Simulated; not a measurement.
# Os8SiB15, r2SCAN: a self-consistent calculation at fixed positions

Program: an electronic-structure code (development build), plane waves with its own PAW datasets. The cell is a crystal's, with a point defect. It was generated, and needn't be a real material.

## Input

Lengths are in Å, energies in eV and positions fractional. Keys for the starting density, mixing and convergence are left out.

```yaml
crystal:
  lattice:
    - [4.64, -0.089701, 0.098164]
    - [-0.110001, 5.541479, 0.038548]
    - [0.171681, 0.054977, 8.089081]
  atoms:
    - { symbol: Os, position: [0.242324, 0.133158, 0.066271] }
    - { symbol: Os, position: [0.24509, 0.113735, 0.559589] }
    - { symbol: Os, position: [0.221081, 0.641493, 0.075656] }
    - { symbol: Os, position: [0.239291, 0.646556, 0.578535] }
    - { symbol: Os, position: [0.72809, 0.366192, 0.418988] }
    - { symbol: Os, position: [0.759386, 0.357194, 0.921455] }
    - { symbol: Os, position: [0.746899, 0.885379, 0.41589] }
    - { symbol: Os, position: [0.717813, 0.88366, 0.921334] }
    - { symbol: Si, position: [0.044501, 0.133095, 0.317374] }
    - { symbol: B, position: [0.04516, 0.113767, 0.815047] }
    - { symbol: B, position: [0.051605, 0.62048, 0.323231] }
    - { symbol: B, position: [0.072326, 0.630669, 0.813531] }
    - { symbol: B, position: [0.425352, 0.12036, 0.320869] }
    - { symbol: B, position: [0.428862, 0.119966, 0.81217] }
    - { symbol: B, position: [0.451021, 0.626604, 0.318599] }
    - { symbol: B, position: [0.439226, 0.617292, 0.803862] }
    - { symbol: B, position: [0.562845, 0.358972, 0.194112] }
    - { symbol: B, position: [0.5426, 0.372251, 0.671551] }
    - { symbol: B, position: [0.544786, 0.878007, 0.169756] }
    - { symbol: B, position: [0.56894, 0.87045, 0.688354] }
    - { symbol: B, position: [0.938455, 0.366858, 0.190576] }
    - { symbol: B, position: [0.945909, 0.368766, 0.686574] }
    - { symbol: B, position: [0.945635, 0.85826, 0.187409] }
    - { symbol: B, position: [0.94347, 0.874665, 0.689416] }
kpoints:
  mp_grid: { grid: [4, 3, 3], shift: [0.0, 0.0, 0.0] }
magnetization:
  spin_polarized: false
scf:
  occupations: { method: fermi_dirac }
  lower_state_search: "off"
hamiltonian:
  pseudopotentials: { kind: paw }
  xc: r2scan
basis:
  ecutwfc: 500
```

## Result

- Free energy: -94164.1839 eV per cell, -3923.5077 eV per atom (its zero depends on the PAW datasets)
- Energy extrapolated to zero smearing: -94164.0884 eV per cell
- Valence electrons: 177
- k-points at the start of the run: 19
- Spin: not polarised

Electrons near each atom are the smooth valence density's integral over a sphere (radii in Å: Os 1.40, Si 1.40, B 1.15). The spheres may overlap, only waves up to 11 Å⁻¹ are summed, and the values aren't ionic charges.

| Atom | Electrons |
|---|---|
| Os 1 | 15.68 |
| Os 2 | 15.81 |
| Os 3 | 15.61 |
| Os 4 | 15.76 |
| Os 5 | 16.01 |
| Os 6 | 15.52 |
| Os 7 | 15.91 |
| Os 8 | 15.74 |
| Si 9 | 6.79 |
| B 10 | 3.74 |
| B 11 | 3.59 |
| B 12 | 3.63 |
| B 13 | 3.93 |
| B 14 | 3.57 |
| B 15 | 3.46 |
| B 16 | 3.62 |
| B 17 | 3.59 |
| B 18 | 3.43 |
| B 19 | 3.50 |
| B 20 | 3.67 |
| B 21 | 3.94 |
| B 22 | 3.46 |
| B 23 | 3.83 |
| B 24 | 3.78 |

Long-wave Fourier components of the smooth valence density, as the integral over the cell of the density times exp(-iG·r), in electrons:

| h k l | d, Å | Re | Im |
|---|---|---|---|
| 0 0 1 | 8.083 | -0.69 | -1.40 |
| 0 1 0 | 5.538 | 5.85 | -0.71 |
| 1 0 0 | 4.634 | 0.88 | -0.48 |
| 0 1 1 | 4.601 | -1.87 | -0.55 |
| 0 1 -1 | 4.537 | 0.95 | -1.03 |
| 1 0 1 | 4.097 | 2.34 | -0.39 |
| 0 0 2 | 4.042 | 32.3 | 3.91 |
| 1 0 -1 | 3.948 | 0.78 | 1.13 |
| 1 -1 0 | 3.625 | -6.17 | -0.49 |
| 1 1 0 | 3.487 | 1.78 | 0.50 |
| 1 -1 1 | 3.337 | -4.95 | 1.72 |
| 0 1 2 | 3.288 | 8.58 | -0.31 |
| 1 -1 -1 | 3.279 | -0.55 | 4.64 |
| 1 1 1 | 3.251 | -2.18 | 0.04 |

This state isn't known to be the ground state.
